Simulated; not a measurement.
# LuN6C3, r2SCAN: a self-consistent calculation at fixed positions

Program: an electronic-structure code (development build), plane waves with its own PAW datasets. The cell is a crystal's, with a point defect. It was generated, and needn't be a real material.

## Input

Lengths are in Å, energies in eV and positions fractional. Keys for the starting density, mixing and convergence are left out.

```yaml
crystal:
  lattice:
    - [3.106392, 1.775244, 4.758412]
    - [-3.171887, 1.780603, 4.798407]
    - [-0.028105, -3.707353, 4.834478]
  atoms:
    - { symbol: Lu, position: [0.823465, 0.829, 0.832602] }
    - { symbol: "N", position: [0.804923, 0.40659, 0.025956] }
    - { symbol: "N", position: [0.00353, 0.821603, 0.418356] }
    - { symbol: "N", position: [0.410973, 0.996317, 0.823743] }
    - { symbol: "N", position: [0.000493, 0.586477, 0.183894] }
    - { symbol: "N", position: [0.590846, 0.16587, 0.993715] }
    - { symbol: "N", position: [0.179605, 0.993262, 0.598625] }
    - { symbol: C, position: [0.29271, 0.997928, 0.706574] }
    - { symbol: C, position: [0.706961, 0.284056, 0.003424] }
    - { symbol: C, position: [0.988162, 0.703476, 0.306375] }
kpoints:
  mp_grid: { grid: [4, 4, 4], shift: [0.0, 0.0, 0.0] }
magnetization:
  spin_polarized: false
scf:
  occupations: { method: fermi_dirac, width: 0.063 }
  lower_state_search: "off"
hamiltonian:
  pseudopotentials: { kind: paw }
  xc: r2scan
total_charge: 2
basis:
  ecutwfc: 500
```

## Result

- Free energy: -17806.2575 eV per cell, -1780.6257 eV per atom (its zero depends on the PAW datasets)
- Energy extrapolated to zero smearing: -17806.1804 eV per cell
- Valence electrons: 65
- k-points at the start of the run: 36
- Spin: not polarised

Electrons near each atom are the smooth valence density's integral over a sphere (radii in Å: Lu 1.40, N 1.02, C 1.06). The spheres may overlap, only waves up to 11 Å⁻¹ are summed, and the values aren't ionic charges.

| Atom | Electrons |
|---|---|
| Lu 1 | 22.84 |
| N 2 | 5.10 |
| N 3 | 5.03 |
| N 4 | 5.14 |
| N 5 | 5.09 |
| N 6 | 5.07 |
| N 7 | 5.25 |
| C 8 | 5.51 |
| C 9 | 5.21 |
| C 10 | 5.19 |

Long-wave Fourier components of the smooth valence density, as its integral over the cell times exp(-iG·r), in electrons:

| h k l | d, Å | Re | Im |
|---|---|---|---|
| 0 0 1 | 5.160 | 16.7 | 18.1 |
| 0 1 0 | 5.101 | 17.1 | 18.8 |
| 1 0 0 | 5.056 | 15.5 | 19.1 |
| 1 1 1 | 4.796 | -9.88 | -1.74 |
| 0 1 1 | 4.387 | -11.8 | 17.8 |
| 1 0 1 | 4.344 | -12.3 | 16.7 |
| 1 1 0 | 4.319 | -12.5 | 16.4 |
| 0 1 -1 | 3.162 | 7.27 | -19.8 |
| 1 0 -1 | 3.157 | 4.47 | 20.1 |
| 1 -1 0 | 3.139 | 5.63 | -18.1 |
| 1 1 2 | 3.037 | -4.43 | -15.4 |
| 1 2 1 | 3.004 | -3.08 | -15.3 |
| 2 1 1 | 2.972 | -2.22 | -15.8 |
| 1 -1 -1 | 2.685 | -2.37 | -13.4 |

This state isn't known to be the ground state.
